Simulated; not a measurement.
# Er2RuO4, PBE: a self-consistent calculation at fixed positions

Program: an electronic-structure code (development build), plane waves with its own PAW datasets. The cell is a known structure type with other elements put in, at an estimated volume. It was generated, and needn't be a real material.

## Input

Lengths are in Å, energies in eV and positions fractional. Keys for the starting density, mixing and convergence are left out.

```yaml
crystal:
  lattice:
    - [0.0, 3.757283, 0.0]
    - [3.757283, 0.0, 0.0]
    - [1.878641, 1.878641, -5.698706]
  atoms:
    - { symbol: Er, position: [0.35, 0.35, 0.3] }
    - { symbol: Er, position: [0.65, 0.65, 0.7] }
    - { symbol: Ru, position: [0.0, 0.0, 0.0] }
    - { symbol: O, position: [0.75, 0.25, 0.5] }
    - { symbol: O, position: [0.25, 0.75, 0.5] }
    - { symbol: O, position: [0.5, 0.0, 0.0] }
    - { symbol: O, position: [0.0, 0.5, 0.0] }
kpoints:
  mp_grid: { grid: [5, 5, 3], shift: [0.5, 0.5, 0.0] }
magnetization:
  spin_polarized: false
scf:
  occupations: { method: fermi_dirac }
  lower_state_search: "off"
hamiltonian:
  pseudopotentials: { kind: paw }
  xc: pbe
basis:
  ecutwfc: 420
```

## Result

- Free energy: -32325.5517 eV per cell, -4617.9360 eV per atom (its zero depends on the PAW datasets)
- Energy extrapolated to zero smearing: -32325.0303 eV per cell
- Valence electrons: 84
- k-points at the start of the run: 24
- Spin: not polarised

Electrons near each atom are the smooth valence density's integral over a sphere (radii in Å: Er 1.40, Ru 1.40, O 0.95). The spheres may overlap, only waves up to 11 Å⁻¹ are summed, and the values aren't ionic charges.

| Atom | Electrons |
|---|---|
| Er 1 | 20.30 |
| Er 2 | 20.30 |
| Ru 3 | 16.23 |
| O 4 | 5.76 |
| O 5 | 5.76 |
| O 6 | 5.84 |
| O 7 | 5.84 |

Long-wave Fourier components of the smooth valence density, as its integral over the cell times exp(-iG·r), in electrons:

| h k l | d, Å | Re | Im |
|---|---|---|---|
| 0 0 1 | 5.699 | 1.54 | 0.00 |
| 0 1 1 | 3.568 | -7.85 | 0.00 |
| 1 0 1 | 3.568 | -7.85 | 0.00 |
| 0 1 0 | 3.568 | -7.85 | 0.00 |
| 1 0 0 | 3.568 | -7.85 | 0.00 |
| 0 0 2 | 2.849 | 3.46 | 0.00 |
| 0 1 2 | 2.671 | 34.0 | 0.00 |
| 1 0 2 | 2.671 | 34.0 | 0.00 |
| 1 0 -1 | 2.671 | 34.0 | 0.00 |
| 0 1 -1 | 2.671 | 34.0 | 0.00 |
| 1 1 1 | 2.657 | 18.8 | 0.00 |
| 1 -1 0 | 2.657 | 18.8 | 0.00 |
| 1 1 0 | 2.408 | 0.23 | 0.00 |
| 1 1 2 | 2.408 | 0.23 | 0.00 |

This state isn't known to be the ground state.
